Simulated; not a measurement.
# Pr2B2Rh6, PBE: a self-consistent calculation at fixed positions

Program: an electronic-structure code (development build), plane waves with its own PAW datasets. The cell matches entry 1511303 of the Crystallography Open Database, at 1.014 times its volume per atom.

## Input

Lengths are in Å, energies in eV and positions fractional. Keys for the starting density, mixing and convergence are left out.

```yaml
crystal:
  lattice:
    - [8.45824169, 0.0, 0.0]
    - [0.0, 4.22912084, 0.0]
    - [0.0, 0.0, 4.22912084]
  atoms:
    - { symbol: Pr, position: [0.0, 0.0, 0.0] }
    - { symbol: Pr, position: [0.5, 0.0, 0.0] }
    - { symbol: B, position: [0.25, 0.5, 0.5] }
    - { symbol: B, position: [0.75, 0.5, 0.5] }
    - { symbol: Rh, position: [0.0, 0.5, 0.5] }
    - { symbol: Rh, position: [0.5, 0.5, 0.5] }
    - { symbol: Rh, position: [0.25, 0.0, 0.5] }
    - { symbol: Rh, position: [0.75, 0.0, 0.5] }
    - { symbol: Rh, position: [0.25, 0.5, 0.0] }
    - { symbol: Rh, position: [0.75, 0.5, 0.0] }
kpoints:
  mp_grid: { grid: [2, 4, 4], shift: [0.0, 0.0, 0.0] }
magnetization:
  spin_polarized: true
scf:
  occupations: { method: fermi_dirac, width: 0.1011 }
hamiltonian:
  pseudopotentials: { kind: paw }
  xc: pbe
basis:
  ecutwfc: 420
```

## Result

- Free energy: -52605.5074 eV per cell, -5260.5507 eV per atom (its zero depends on the PAW datasets)
- Energy extrapolated to zero smearing: -52605.2559 eV per cell
- Valence electrons: 134
- k-points at the start of the run: 12
- Spin: collinear
- Total spin moment of the cell: about 3.0 μB

Electrons near each atom are the smooth valence density's integral over a sphere (radii in Å: Pr 1.40, B 1.15, Rh 1.40). The spheres may overlap, only waves up to 11 Å⁻¹ are summed, and the values aren't ionic charges. The spin moments are the program's own, from other spheres that don't overlap.

| Atom | Electrons | Spin moment, μB |
|---|---|---|
| Pr 1 | 10.55 | 1.76 |
| Pr 2 | 10.55 | 1.76 |
| B 3 | 3.32 | 0.00 |
| B 4 | 3.32 | 0.00 |
| Rh 5 | 16.45 | -0.10 |
| Rh 6 | 16.45 | -0.10 |
| Rh 7 | 16.45 | -0.10 |
| Rh 8 | 16.45 | -0.10 |
| Rh 9 | 16.45 | -0.10 |
| Rh 10 | 16.45 | -0.10 |

Long-wave Fourier components of the smooth valence density, as its integral over the cell times exp(-iG·r), in electrons:

| h k l | d, Å | Re | Im |
|---|---|---|---|
| 2 0 0 | 4.229 | -14.2 | 0.00 |
| 0 0 1 | 4.229 | -14.2 | 0.00 |
| 0 1 0 | 4.229 | -14.2 | 0.00 |
| 2 0 1 | 2.990 | -7.64 | 0.00 |
| 2 0 -1 | 2.990 | -7.64 | 0.00 |
| 2 1 0 | 2.990 | -7.64 | 0.00 |
| 2 -1 0 | 2.990 | -7.64 | 0.00 |
| 0 1 1 | 2.990 | -7.64 | 0.00 |
| 0 1 -1 | 2.990 | -7.64 | 0.00 |
| 2 1 1 | 2.442 | 58.2 | 0.00 |
| 2 1 -1 | 2.442 | 58.2 | 0.00 |
| 2 -1 1 | 2.442 | 58.2 | 0.00 |
| 2 -1 -1 | 2.442 | 58.2 | 0.00 |
| 4 0 0 | 2.115 | 50.1 | 0.00 |

This state isn't known to be the ground state. An open f shell has many self-consistent states, and a run often ends in a higher one.
